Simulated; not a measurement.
# P3SiLu, PBE: a self-consistent calculation at fixed positions

Program: an electronic-structure code (development build), plane waves with its own PAW datasets. The cell is a known structure type with other elements put in, then strained and with its atoms displaced. It was generated, and needn't be a real material.

## Input

Lengths are in Å, energies in eV and positions fractional. Keys for the starting density, mixing and convergence are left out.

```yaml
crystal:
  lattice:
    - [4.50281, 0.01315, -0.005546]
    - [0.01315, 4.476629, -0.006386]
    - [-0.005546, -0.006386, 4.523787]
  atoms:
    - { symbol: P, position: [0.021371, 0.504048, 0.525196] }
    - { symbol: P, position: [0.487757, 0.015366, 0.481668] }
    - { symbol: P, position: [0.493595, 0.521552, 0.974593] }
    - { symbol: Si, position: [0.505791, 0.461631, 0.47264] }
    - { symbol: Lu, position: [0.000523, 0.000152, 0.987126] }
kpoints:
  mp_grid: { grid: [4, 4, 4], shift: [0.5, 0.5, 0.5] }
magnetization:
  spin_polarized: false
scf:
  occupations: { method: fermi_dirac }
  lower_state_search: "off"
hamiltonian:
  pseudopotentials: { kind: paw }
  xc: pbe
basis:
  ecutwfc: 420
```

## Result

- Free energy: -17634.6348 eV per cell, -3526.9270 eV per atom (its zero depends on the PAW datasets)
- Energy extrapolated to zero smearing: -17634.5974 eV per cell
- Valence electrons: 44
- k-points at the start of the run: 32
- Spin: not polarised

Electrons near each atom are the smooth valence density's integral over a sphere (radii in Å: P 1.39, Si 1.40, Lu 1.40). The spheres may overlap, only waves up to 11 Å⁻¹ are summed, and the values aren't ionic charges.

| Atom | Electrons |
|---|---|
| P 1 | 4.64 |
| P 2 | 4.77 |
| P 3 | 4.63 |
| Si 4 | 4.32 |
| Lu 5 | 22.65 |

Long-wave Fourier components of the smooth valence density, as its integral over the cell times exp(-iG·r), in electrons:

| h k l | d, Å | Re | Im |
|---|---|---|---|
| 0 0 1 | 4.524 | 15.0 | 1.95 |
| 1 0 0 | 4.503 | 15.0 | -0.82 |
| 0 1 0 | 4.477 | 15.1 | -0.35 |
| 1 0 -1 | 3.195 | 16.8 | -1.68 |
| 1 0 1 | 3.187 | 16.9 | 2.15 |
| 0 1 -1 | 3.187 | 16.9 | -0.01 |
| 1 1 0 | 3.184 | 16.8 | 0.41 |
| 0 1 1 | 3.178 | 16.6 | 1.56 |
| 1 -1 0 | 3.165 | 16.8 | -0.24 |
| 1 1 -1 | 2.608 | 18.6 | -1.95 |
| 1 1 1 | 2.599 | 18.6 | 0.67 |
| 1 -1 1 | 2.594 | 18.4 | 1.77 |
| 1 -1 -1 | 2.593 | 18.6 | -0.83 |
| 0 0 2 | 2.262 | 16.2 | 2.52 |

This state isn't known to be the ground state.
